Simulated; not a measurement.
# Rh2Hg4Se4Hf4, r2SCAN: a self-consistent calculation at fixed positions

Program: an electronic-structure code (development build), plane waves with its own PAW datasets. The cell is a stack of two films. It was generated, and needn't be a real material.

## Input

Lengths are in Å, energies in eV and positions fractional. Keys for the starting density, mixing and convergence are left out.

```yaml
crystal:
  lattice:
    - [3.25736, 0.004771, 0.000288]
    - [0.005896, 4.058246, 0.056275]
    - [0.002085, 0.329948, 23.663179]
  atoms:
    - { symbol: Rh, position: [0.11392, 0.508362, 0.150823] }
    - { symbol: Rh, position: [0.191602, 0.486957, 0.330496] }
    - { symbol: Hg, position: [0.631843, 0.431265, 0.057131] }
    - { symbol: Hg, position: [0.751873, 0.593016, 0.245517] }
    - { symbol: Hg, position: [0.654613, 0.068792, 0.141593] }
    - { symbol: Hg, position: [0.627061, 0.0561, 0.341851] }
    - { symbol: Se, position: [0.042251, 0.552961, 0.515738] }
    - { symbol: Se, position: [0.836093, 0.573273, 0.664203] }
    - { symbol: Se, position: [0.948756, 0.452796, 0.819499] }
    - { symbol: Se, position: [0.008125, 0.490842, 0.956084] }
    - { symbol: Hf, position: [0.489367, 0.03934, 0.449535] }
    - { symbol: Hf, position: [0.420082, 0.033464, 0.591648] }
    - { symbol: Hf, position: [0.410984, 0.926553, 0.739001] }
    - { symbol: Hf, position: [0.483167, 0.980992, 0.879227] }
kpoints:
  mp_grid: { grid: [6, 5, 1], shift: [0.0, 0.0, 0.0] }
magnetization:
  spin_polarized: false
scf:
  occupations: { method: cold, width: 0.0487 }
  lower_state_search: "off"
hamiltonian:
  pseudopotentials: { kind: paw }
  xc: r2scan
basis:
  ecutwfc: 500
```

## Result

- Free energy: -152985.2562 eV per cell, -10927.5183 eV per atom (its zero depends on the PAW datasets)
- Energy extrapolated to zero smearing: -152985.2549 eV per cell
- Valence electrons: 282
- k-points at the start of the run: 16
- Spin: not polarised

Electrons near each atom are the smooth valence density's integral over a sphere (radii in Å: Rh 1.40, Hg 1.40, Se 1.40, Hf 1.40). The spheres may overlap, only waves up to 11 Å⁻¹ are summed, and the values aren't ionic charges.

| Atom | Electrons |
|---|---|
| Rh 1 | 16.56 |
| Rh 2 | 16.59 |
| Hg 3 | 18.73 |
| Hg 4 | 18.78 |
| Hg 5 | 19.04 |
| Hg 6 | 19.09 |
| Se 7 | 15.08 |
| Se 8 | 15.12 |
| Se 9 | 15.09 |
| Se 10 | 14.97 |
| Hf 11 | 23.78 |
| Hf 12 | 23.75 |
| Hf 13 | 23.76 |
| Hf 14 | 23.71 |

Long-wave Fourier components of the smooth valence density, as its integral over the cell times exp(-iG·r), in electrons:

| h k l | d, Å | Re | Im |
|---|---|---|---|
| 0 0 1 | 23.656 | -8.69 | -3.89 |
| 0 0 2 | 11.828 | -12.5 | 0.24 |
| 0 0 3 | 7.885 | -15.0 | -1.84 |
| 0 0 4 | 5.914 | -26.6 | -6.99 |
| 0 0 5 | 4.731 | -24.7 | 16.0 |
| 0 1 0 | 4.057 | 5.11 | -2.23 |
| 0 1 1 | 4.017 | -50.5 | 22.3 |
| 0 1 -1 | 3.980 | -19.9 | -33.8 |
| 0 0 6 | 3.943 | 9.27 | 11.2 |
| 0 1 2 | 3.871 | 5.69 | -2.58 |
| 0 1 -2 | 3.805 | -1.12 | -37.9 |
| 0 1 3 | 3.649 | -29.3 | -11.9 |
| 0 1 -3 | 3.567 | -6.33 | 16.5 |
| 0 1 4 | 3.390 | -51.1 | 39.4 |

This state isn't known to be the ground state.
